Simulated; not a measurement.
# SnI4, a composed functional: a self-consistent calculation at fixed positions

Program: an electronic-structure code (development build), plane waves with its own PAW datasets. The system is an isolated atom, molecule or cluster in a periodic box.

## Input

Lengths are in Å, energies in eV and positions fractional. Keys for the starting density, mixing and convergence are left out.

```yaml
crystal:
  lattice:
    - [13.749256, 0.0, 0.0]
    - [0.0, 14.400132, 0.0]
    - [0.0, 0.0, 14.462792]
  atoms:
    - { symbol: Sn, position: [0.510409947, 0.513156581, 0.495742271] }
    - { symbol: I, position: [0.615381121, 0.570347926, 0.365643328] }
    - { symbol: I, position: [0.426241041, 0.367234366, 0.443167141] }
    - { symbol: I, position: [0.384618879, 0.632765634, 0.535402112] }
    - { symbol: I, position: [0.612824054, 0.47657127, 0.634356672] }
kpoints:
  mp_grid: { grid: [1, 1, 1], shift: [0.0, 0.0, 0.0] }
magnetization:
  spin_polarized: false
scf:
  occupations: { method: fermi_dirac }
  lower_state_search: "off"
hamiltonian:
  pseudopotentials: { kind: paw }
  xc: { exchange: { rpbe: 0.73, rpw86: 0.27 }, correlation: lyp }
basis:
  ecutwfc: 420
```

## Result

- Free energy: -36159.7948 eV per cell, -7231.9590 eV per atom (its zero depends on the PAW datasets)
- Energy extrapolated to zero smearing: -36159.7948 eV per cell
- Valence electrons: 82
- k-points at the start of the run: 1
- Spin: not polarised

Electrons near each atom are the smooth valence density's integral over a sphere (radii in Å: Sn 1.40, I 1.40). The spheres may overlap, only waves up to 11 Å⁻¹ are summed, and the values aren't ionic charges.

| Atom | Electrons |
|---|---|
| Sn 1 | 12.61 |
| I 2 | 15.16 |
| I 3 | 15.16 |
| I 4 | 15.16 |
| I 5 | 15.16 |

Long-wave Fourier components of the smooth valence density, as its integral over the cell times exp(-iG·r), in electrons:

| h k l | d, Å | Re | Im |
|---|---|---|---|
| 0 0 1 | 14.463 | -67.2 | -2.50 |
| 0 1 0 | 14.400 | -67.0 | 5.75 |
| 1 0 0 | 13.749 | -65.4 | 4.24 |
| 0 1 1 | 10.204 | 54.1 | -3.81 |
| 0 1 -1 | 10.204 | 53.9 | -5.27 |
| 1 0 1 | 9.965 | 54.3 | 4.80 |
| 1 0 -1 | 9.965 | 54.3 | -0.39 |
| 1 1 0 | 9.944 | 53.1 | -11.5 |
| 1 -1 0 | 9.944 | 54.1 | -6.10 |
| 1 1 1 | 8.194 | -43.4 | 11.4 |
| 1 1 -1 | 8.194 | -45.6 | -2.36 |
| 1 -1 1 | 8.194 | -43.1 | -8.34 |
| 1 -1 -1 | 8.194 | -43.4 | 9.50 |
| 0 0 2 | 7.231 | 34.1 | 4.10 |

This state isn't known to be the ground state.
